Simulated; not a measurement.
# HfNi3, HSE06: a self-consistent calculation at fixed positions

Program: an electronic-structure code (development build), plane waves with its own PAW datasets. The cell is a known structure type with other elements put in, at an estimated volume. It was generated, and needn't be a real material.

## Input

Lengths are in Å, energies in eV and positions fractional. Keys for the starting density, mixing and convergence are left out.

```yaml
crystal:
  lattice:
    - [0.0, 3.453118, 0.0]
    - [3.453118, 0.0, 0.0]
    - [1.726559, 1.726559, -4.018109]
  atoms:
    - { symbol: Hf, position: [0.0, 0.0, 0.0], spin: 0.0 }
    - { symbol: Ni, position: [0.5, 0.5, 0.0], spin: 2.0 }
    - { symbol: Ni, position: [0.75, 0.25, 0.5], spin: 2.0 }
    - { symbol: Ni, position: [0.25, 0.75, 0.5], spin: 2.0 }
kpoints:
  mp_grid: { grid: [3, 3, 3], shift: [0, 0, 0] }
magnetization:
  spin_polarized: true
scf:
  occupations: { method: fermi_dirac }
hamiltonian:
  pseudopotentials: { kind: paw }
  xc: hse06
basis:
  ecutwfc: 420
```

## Result

The hybrid ran on the mesh above. Its free energy and density were then corrected to a 6×6×5 mesh, by adding the change that a PBE run showed between the two meshes.

- Free energy: -33235.8365 eV per cell, -8308.9591 eV per atom (its zero depends on the PAW datasets)
- Valence electrons: 80
- k-points at the start of the run: 6
- Spin: collinear, with every site's spin moment under 0.01 μB

Electrons near each atom are the smooth valence density's integral over a sphere (radii in Å: Hf 1.40, Ni 1.38). The spheres may overlap, only waves up to 11 Å⁻¹ are summed, and the values aren't ionic charges.

| Atom | Electrons |
|---|---|
| Hf 1 | 24.52 |
| Ni 2 | 18.35 |
| Ni 3 | 18.12 |
| Ni 4 | 18.12 |

Long-wave Fourier components of the smooth valence density, as the integral over the cell of the density times exp(-iG·r), in electrons:

| h k l | d, Å | Re | Im |
|---|---|---|---|
| 0 0 1 | 4.018 | 4.97 | 0.00 |
| 0 1 0 | 3.173 | 3.96 | 0.00 |
| 0 1 1 | 3.173 | 3.96 | 0.00 |
| 1 0 0 | 3.173 | 3.96 | 0.00 |
| 1 0 1 | 3.173 | 3.96 | 0.00 |
| 1 1 1 | 2.442 | 2.72 | 0.00 |
| 1 -1 0 | 2.442 | 2.71 | 0.00 |
| 0 1 2 | 2.117 | 1.92 | 0.00 |
| 0 1 -1 | 2.117 | 1.92 | 0.00 |
| 1 0 2 | 2.117 | 1.92 | 0.00 |
| 1 0 -1 | 2.117 | 1.92 | 0.00 |
| 1 1 0 | 2.087 | 45.3 | 0.00 |
| 1 1 2 | 2.087 | 45.3 | 0.00 |
| 1 -1 1 | 2.087 | 45.3 | 0.00 |

This state isn't known to be the ground state.
